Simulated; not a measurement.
# In4Se8Tl4, PBE: a self-consistent calculation at fixed positions

Program: an electronic-structure code (development build), plane waves with its own PAW datasets. The cell is a slab in vacuum. It was generated, and needn't be a real material.

## Input

Lengths are in Å, energies in eV and positions fractional. Keys for the starting density, mixing and convergence are left out.

```yaml
crystal:
  lattice:
    - [6.56213, 0.0, 0.0]
    - [-1.810043, -6.333316, 0.0]
    - [0.0, 0.0, 25.37727316]
  atoms:
    - { symbol: In, position: [0.391673, 0.598326, 0.34942632] }
    - { symbol: In, position: [0.005092, 0.036068, 0.55621489] }
    - { symbol: In, position: [0.232039, 0.815073, 0.45477031] }
    - { symbol: In, position: [0.83764, 0.258384, 0.65964425] }
    - { symbol: Se, position: [0.765868, 0.588957, 0.33494536] }
    - { symbol: Se, position: [0.369598, 0.969092, 0.53895667] }
    - { symbol: Se, position: [0.265248, 0.450339, 0.4355577] }
    - { symbol: Se, position: [0.852718, 0.86888, 0.64290345] }
    - { symbol: Se, position: [0.820254, 0.867989, 0.46855382] }
    - { symbol: Se, position: [0.425427, 0.289854, 0.66505464] }
    - { symbol: Se, position: [0.386226, 0.972312, 0.36640635] }
    - { symbol: Se, position: [0.980873, 0.406904, 0.57225514] }
    - { symbol: Tl, position: [0.690199, 0.29998, 0.45281905] }
    - { symbol: Tl, position: [0.326048, 0.775798, 0.65119943] }
    - { symbol: Tl, position: [0.906938, 0.104958, 0.34938891] }
    - { symbol: Tl, position: [0.497782, 0.545275, 0.55310254] }
kpoints:
  mp_grid: { grid: [3, 3, 1], shift: [0.5, 0.0, 0.0] }
magnetization:
  spin_polarized: false
scf:
  occupations: { method: fermi_dirac }
  lower_state_search: "off"
hamiltonian:
  pseudopotentials: { kind: paw }
  xc: pbe
efield:
  axis: 3
  dipole_correction: true
basis:
  ecutwfc: 420
```

## Result

- Free energy: -111924.9438 eV per cell, -6995.3090 eV per atom (its zero depends on the PAW datasets)
- Energy extrapolated to zero smearing: -111924.9100 eV per cell
- Valence electrons: 232
- k-points at the start of the run: 5
- Spin: not polarised

Electrons near each atom are the smooth valence density's integral over a sphere (radii in Å: In 1.40, Se 1.40, Tl 1.40). The spheres may overlap, only waves up to 11 Å⁻¹ are summed, and the values aren't ionic charges.

| Atom | Electrons |
|---|---|
| In 1 | 11.57 |
| In 2 | 11.59 |
| In 3 | 11.59 |
| In 4 | 11.39 |
| Se 5 | 14.90 |
| Se 6 | 15.12 |
| Se 7 | 15.11 |
| Se 8 | 15.00 |
| Se 9 | 14.94 |
| Se 10 | 14.80 |
| Se 11 | 15.05 |
| Se 12 | 15.07 |
| Tl 13 | 11.16 |
| Tl 14 | 11.17 |
| Tl 15 | 11.13 |
| Tl 16 | 11.18 |

Long-wave Fourier components of the smooth valence density, as its integral over the cell times exp(-iG·r), in electrons:

| h k l | d, Å | Re | Im |
|---|---|---|---|
| 0 0 1 | 25.377 | -175 | 3.78 |
| 0 0 2 | 12.689 | 51.3 | -3.60 |
| 0 0 3 | 8.459 | 42.3 | 0.09 |
| 0 0 4 | 6.344 | -49.3 | 2.51 |
| 0 1 0 | 6.333 | 8.49 | 7.68 |
| 1 0 0 | 6.309 | -5.94 | -2.61 |
| 0 1 1 | 6.145 | 6.42 | 0.05 |
| 0 1 -1 | 6.145 | -24.7 | -15.1 |
| 1 0 1 | 6.123 | 1.75 | 13.7 |
| 1 0 -1 | 6.123 | 1.64 | -0.57 |
| 0 1 2 | 5.667 | -6.75 | -1.49 |
| 0 1 -2 | 5.667 | 25.0 | 14.3 |
| 1 0 2 | 5.650 | 10.6 | -26.9 |
| 1 0 -2 | 5.650 | 2.14 | 0.74 |

This state isn't known to be the ground state.
